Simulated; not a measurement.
# Ni2Zr2S4, PBE with spin-orbit coupling: a self-consistent calculation at fixed positions

Program: an electronic-structure code (development build), plane waves with its own PAW datasets. The cell is a known structure type with other elements put in, at an estimated volume. It was generated, and needn't be a real material.

## Input

Lengths are in Å, energies in eV and positions fractional. Keys for the starting density, mixing and convergence are left out.

```yaml
crystal:
  lattice:
    - [3.2075796, 5.18415156, 0.0]
    - [3.2075796, -5.18415156, 0.0]
    - [1.83250959, 0.0, -4.4904424]
  atoms:
    - { symbol: Ni, position: [0.0, 0.0, 0.75], spin: 2, spin_axis: [0.37784, 0.0, -0.92587] }
    - { symbol: Ni, position: [0.0, 0.0, 0.25], spin: -2, spin_axis: [0.37784, 0.0, -0.92587] }
    - { symbol: Zr, position: [0.354, 0.646, 0.75] }
    - { symbol: Zr, position: [0.646, 0.354, 0.25] }
    - { symbol: S, position: [0.299, 0.079, 0.93] }
    - { symbol: S, position: [0.921, 0.701, 0.57] }
    - { symbol: S, position: [0.701, 0.921, 0.07] }
    - { symbol: S, position: [0.079, 0.299, 0.43] }
kpoints:
  mp_grid: { grid: [4, 4, 4], shift: [0.0, 0.0, 0.0] }
magnetization:
  noncollinear: true
  spin_orbit: true
scf:
  occupations: { method: gaussian, width: 0.2471 }
hamiltonian:
  pseudopotentials: { kind: paw_fr }
  xc: pbe
basis:
  ecutwfc: 420
```

## Result

- Free energy: -23657.9021 eV per cell, -2957.2378 eV per atom (its zero depends on the PAW datasets)
- Energy extrapolated to zero smearing: -23657.7971 eV per cell
- Valence electrons: 84
- k-points at the start of the run: 40
- Spin: spinor wavefunctions, with every site's spin moment under 0.01 μB

Electrons near each atom are the smooth valence density's integral over a sphere (radii in Å: Ni 1.38, Zr 1.40, S 1.32). The spheres may overlap, only waves up to 11 Å⁻¹ are summed, and the values aren't ionic charges.

| Atom | Electrons |
|---|---|
| Ni 1 | 19.24 |
| Ni 2 | 19.24 |
| Zr 3 | 9.65 |
| Zr 4 | 9.65 |
| S 5 | 5.79 |
| S 6 | 5.79 |
| S 7 | 5.79 |
| S 8 | 5.79 |

Long-wave Fourier components of the smooth valence density, as its integral over the cell times exp(-iG·r), in electrons:

| h k l | d, Å | Re | Im |
|---|---|---|---|
| 1 -1 0 | 5.184 | 31.0 | 0.00 |
| 1 0 0 | 5.154 | 26.6 | 0.00 |
| 0 1 0 | 5.154 | 26.6 | 0.00 |
| 0 1 1 | 4.120 | -5.57 | 0.00 |
| 1 0 1 | 4.120 | 5.57 | 0.00 |
| 1 -1 -1 | 3.394 | 7.43 | 0.00 |
| 1 -1 1 | 3.394 | -7.43 | 0.00 |
| 2 -1 0 | 2.987 | 36.0 | 0.00 |
| 1 -2 0 | 2.987 | 36.0 | 0.00 |
| 1 1 0 | 2.970 | 31.2 | 0.00 |
| 0 1 -1 | 2.942 | 15.4 | 0.00 |
| 1 0 -1 | 2.942 | -15.4 | 0.00 |
| 1 -2 -1 | 2.739 | 1.39 | 0.00 |
| 2 -1 1 | 2.739 | -1.39 | 0.00 |

This state isn't known to be the ground state.
